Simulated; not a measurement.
# Ti2Ni4O8, PBE +U: a self-consistent calculation at fixed positions

Program: an electronic-structure code (development build), plane waves with its own PAW datasets. The cell is a known structure type with other elements put in, at an estimated volume. It was generated, and needn't be a real material.

## Input

Lengths are in Å, energies in eV and positions fractional. Keys for the starting density, mixing and convergence are left out.

```yaml
crystal:
  lattice:
    - [2.80184639, 0.0, 0.0]
    - [1.40092269, -4.66271748, 0.0]
    - [0.0, 0.0, -9.51139766]
  atoms:
    - { symbol: Ti, position: [0.109, 0.782, 0.75] }
    - { symbol: Ti, position: [0.891, 0.218, 0.25] }
    - { symbol: Ni, position: [0.367, 0.266, 0.9293] }
    - { symbol: Ni, position: [0.633, 0.734, 0.4293] }
    - { symbol: Ni, position: [0.633, 0.734, 0.0707] }
    - { symbol: Ni, position: [0.367, 0.266, 0.5707] }
    - { symbol: O, position: [0.0, 0.0, 0.0] }
    - { symbol: O, position: [0.0, 0.0, 0.5] }
    - { symbol: O, position: [0.4629, 0.0742, 0.75] }
    - { symbol: O, position: [0.5371, 0.9258, 0.25] }
    - { symbol: O, position: [0.2676, 0.4648, 0.3866] }
    - { symbol: O, position: [0.7324, 0.5352, 0.8866] }
    - { symbol: O, position: [0.7324, 0.5352, 0.6134] }
    - { symbol: O, position: [0.2676, 0.4648, 0.1134] }
kpoints:
  mp_grid: { grid: [7, 4, 2], shift: [0.5, 0.0, 0.5] }
magnetization:
  spin_polarized: true
scf:
  occupations: { method: fermi_dirac, width: 0.0611 }
hamiltonian:
  pseudopotentials: { kind: paw }
  xc: pbe
  hubbard:
    projectors: all-electron-ortho-atomic
    sites:
      - { species: Ni, l: d, u_eff: 4.95 }
      - { species: Ti, l: d, u_eff: 1.06 }
basis:
  ecutwfc: 420
```

## Result

- Free energy: -32890.8655 eV per cell, -2349.3475 eV per atom (its zero depends on the PAW datasets)
- Energy extrapolated to zero smearing: -32890.8654 eV per cell
- Valence electrons: 144
- k-points at the start of the run: 28 (the crystal's symmetry wasn't imposed)
- Spin: collinear
- Total spin moment of the cell: about 0.0 μB

Electrons near each atom are the smooth valence density's integral over a sphere (radii in Å: Ti 1.40, Ni 1.38, O 0.95). The spheres may overlap, only waves up to 11 Å⁻¹ are summed, and the values aren't ionic charges. The spin moments are the program's own, from other spheres that don't overlap.

| Atom | Electrons | Spin moment, μB |
|---|---|---|
| Ti 1 | 11.19 | 0.00 |
| Ti 2 | 11.19 | 0.00 |
| Ni 3 | 18.50 | 1.55 |
| Ni 4 | 18.50 | 1.55 |
| Ni 5 | 18.50 | -1.55 |
| Ni 6 | 18.50 | -1.55 |
| O 7 | 5.75 | 0.00 |
| O 8 | 5.75 | 0.00 |
| O 9 | 5.81 | 0.00 |
| O 10 | 5.81 | 0.00 |
| O 11 | 5.76 | 0.01 |
| O 12 | 5.76 | 0.01 |
| O 13 | 5.76 | -0.01 |
| O 14 | 5.76 | -0.01 |

Long-wave Fourier components of the smooth valence density, as its integral over the cell times exp(-iG·r), in electrons:

| h k l | d, Å | Re | Im |
|---|---|---|---|
| 0 0 2 | 4.756 | 24.3 | 0.00 |
| 0 1 0 | 4.663 | -3.19 | 0.00 |
| 0 1 1 | 4.187 | 10.5 | 0.00 |
| 0 1 -1 | 4.187 | -10.5 | 0.00 |
| 0 1 2 | 3.329 | -8.22 | 0.00 |
| 0 1 -2 | 3.329 | -8.22 | 0.00 |
| 1 0 0 | 2.683 | -25.8 | 0.00 |
| 1 1 0 | 2.683 | -25.8 | 0.00 |
| 0 1 3 | 2.622 | 54.6 | 0.00 |
| 0 1 -3 | 2.622 | -54.6 | 0.00 |
| 1 0 1 | 2.583 | 15.2 | 0.00 |
| 1 0 -1 | 2.583 | -15.2 | 0.00 |
| 1 1 1 | 2.583 | -15.2 | 0.00 |
| 1 1 -1 | 2.583 | 15.2 | 0.00 |

This state isn't known to be the ground state.
